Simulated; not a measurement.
# In2, a composed functional: a self-consistent calculation at fixed positions

Program: an electronic-structure code (development build), plane waves with its own PAW datasets. The system is an isolated atom, molecule or cluster in a periodic box.

## Input

Lengths are in Å, energies in eV and positions fractional. Keys for the starting density, mixing and convergence are left out.

```yaml
crystal:
  lattice:
    - [11.553779, 0.0, 0.0]
    - [0.0, 12.904588, 0.0]
    - [0.0, 0.0, 11.208855]
  atoms:
    - { symbol: In, position: [0.142823, 0.514369, 0.056256] }
    - { symbol: In, position: [0.241425, 0.286462, 0.065199] }
kpoints:
  mp_grid: { grid: [1, 1, 1], shift: [0.0, 0.0, 0.0] }
magnetization:
  spin_polarized: false
scf:
  occupations: { method: fermi_dirac, width: 0.0614 }
  lower_state_search: "off"
hamiltonian:
  pseudopotentials: { kind: paw }
  xc:
    exchange: { pbe: { weight: 1.0, kappa: 1.027, mu: 0.16 } }
    correlation: pbesol
basis:
  ecutwfc: 420
```

## Result

- Free energy: -11114.8692 eV per cell, -5557.4346 eV per atom (its zero depends on the PAW datasets)
- Energy extrapolated to zero smearing: -11114.7661 eV per cell
- Valence electrons: 26
- k-points at the start of the run: 1
- Spin: not polarised

Electrons near each atom are the smooth valence density's integral over a sphere (radii in Å: In 1.40). The spheres may overlap, only waves up to 11 Å⁻¹ are summed, and the values aren't ionic charges.

| Atom | Electrons |
|---|---|
| In 1 | 11.28 |
| In 2 | 11.28 |

Long-wave Fourier components of the smooth valence density, as its integral over the cell times exp(-iG·r), in electrons:

| h k l | d, Å | Re | Im |
|---|---|---|---|
| 0 1 0 | 12.905 | -15.2 | -11.0 |
| 1 0 0 | 11.554 | 8.40 | -22.1 |
| 0 0 1 | 11.209 | 23.0 | -9.21 |
| 1 1 0 | 8.608 | -18.4 | 12.1 |
| 1 -1 0 | 8.608 | 3.18 | 11.9 |
| 0 1 1 | 8.462 | -17.8 | -4.44 |
| 0 1 -1 | 8.462 | -9.34 | -14.8 |
| 1 0 1 | 8.045 | -0.40 | -22.3 |
| 1 0 -1 | 8.045 | 15.4 | -16.7 |
| 1 1 1 | 6.827 | -12.1 | 17.5 |
| 1 1 -1 | 6.827 | -20.3 | 4.12 |
| 1 -1 1 | 6.827 | 6.72 | 8.95 |
| 1 -1 -1 | 6.827 | -1.47 | 12.2 |
| 0 2 0 | 6.452 | 0.95 | 2.89 |

This state isn't known to be the ground state.
